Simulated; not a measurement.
# HgRu2Cl2, r2SCAN: a self-consistent calculation at fixed positions

Program: an electronic-structure code (development build), plane waves with its own PAW datasets. The cell is a known structure type with other elements put in, at an estimated volume. It was generated, and needn't be a real material.

## Input

Lengths are in Å, energies in eV and positions fractional. Keys for the starting density, mixing and convergence are left out.

```yaml
crystal:
  lattice:
    - [4.24183202, 4.24183202, 0.0]
    - [4.24183202, -4.24183202, 0.0]
    - [0.0, 0.0, -4.24183202]
  atoms:
    - { symbol: Hg, position: [0.0, 0.0, 0.0] }
    - { symbol: Ru, position: [0.25, 0.75, 0.0] }
    - { symbol: Ru, position: [0.75, 0.25, 0.0] }
    - { symbol: Cl, position: [0.25, 0.25, 0.5] }
    - { symbol: Cl, position: [0.75, 0.75, 0.5] }
kpoints:
  mp_grid: { grid: [3, 3, 4], shift: [0.5, 0.5, 0.5] }
magnetization:
  spin_polarized: false
scf:
  occupations: { method: fermi_dirac }
  lower_state_search: "off"
hamiltonian:
  pseudopotentials: { kind: paw }
  xc: r2scan
basis:
  ecutwfc: 500
```

## Result

- Free energy: -27763.3983 eV per cell, -5552.6797 eV per atom (its zero depends on the PAW datasets)
- Energy extrapolated to zero smearing: -27763.1566 eV per cell
- Valence electrons: 66
- k-points at the start of the run: 8
- Spin: not polarised

Electrons near each atom are the smooth valence density's integral over a sphere (radii in Å: Hg 1.40, Ru 1.40, Cl 1.28). The spheres may overlap, only waves up to 11 Å⁻¹ are summed, and the values aren't ionic charges.

| Atom | Electrons |
|---|---|
| Hg 1 | 19.48 |
| Ru 2 | 15.05 |
| Ru 3 | 15.05 |
| Cl 4 | 6.10 |
| Cl 5 | 6.10 |

Long-wave Fourier components of the smooth valence density, as its integral over the cell times exp(-iG·r), in electrons:

| h k l | d, Å | Re | Im |
|---|---|---|---|
| 0 1 0 | 5.999 | 17.6 | 0.00 |
| 1 0 0 | 5.999 | 17.6 | 0.00 |
| 0 0 1 | 4.242 | 29.6 | 0.00 |
| 1 1 0 | 4.242 | 29.6 | 0.00 |
| 1 -1 0 | 4.242 | 1.27 | 0.00 |
| 0 1 1 | 3.463 | 14.0 | 0.00 |
| 0 1 -1 | 3.463 | 14.0 | 0.00 |
| 1 0 1 | 3.463 | 14.0 | 0.00 |
| 1 0 -1 | 3.463 | 14.0 | 0.00 |
| 0 2 0 | 2.999 | -13.9 | 0.00 |
| 1 1 1 | 2.999 | 38.8 | 0.00 |
| 1 1 -1 | 2.999 | 38.8 | 0.00 |
| 1 -1 1 | 2.999 | -13.9 | 0.00 |
| 1 -1 -1 | 2.999 | -13.9 | 0.00 |

This state isn't known to be the ground state.
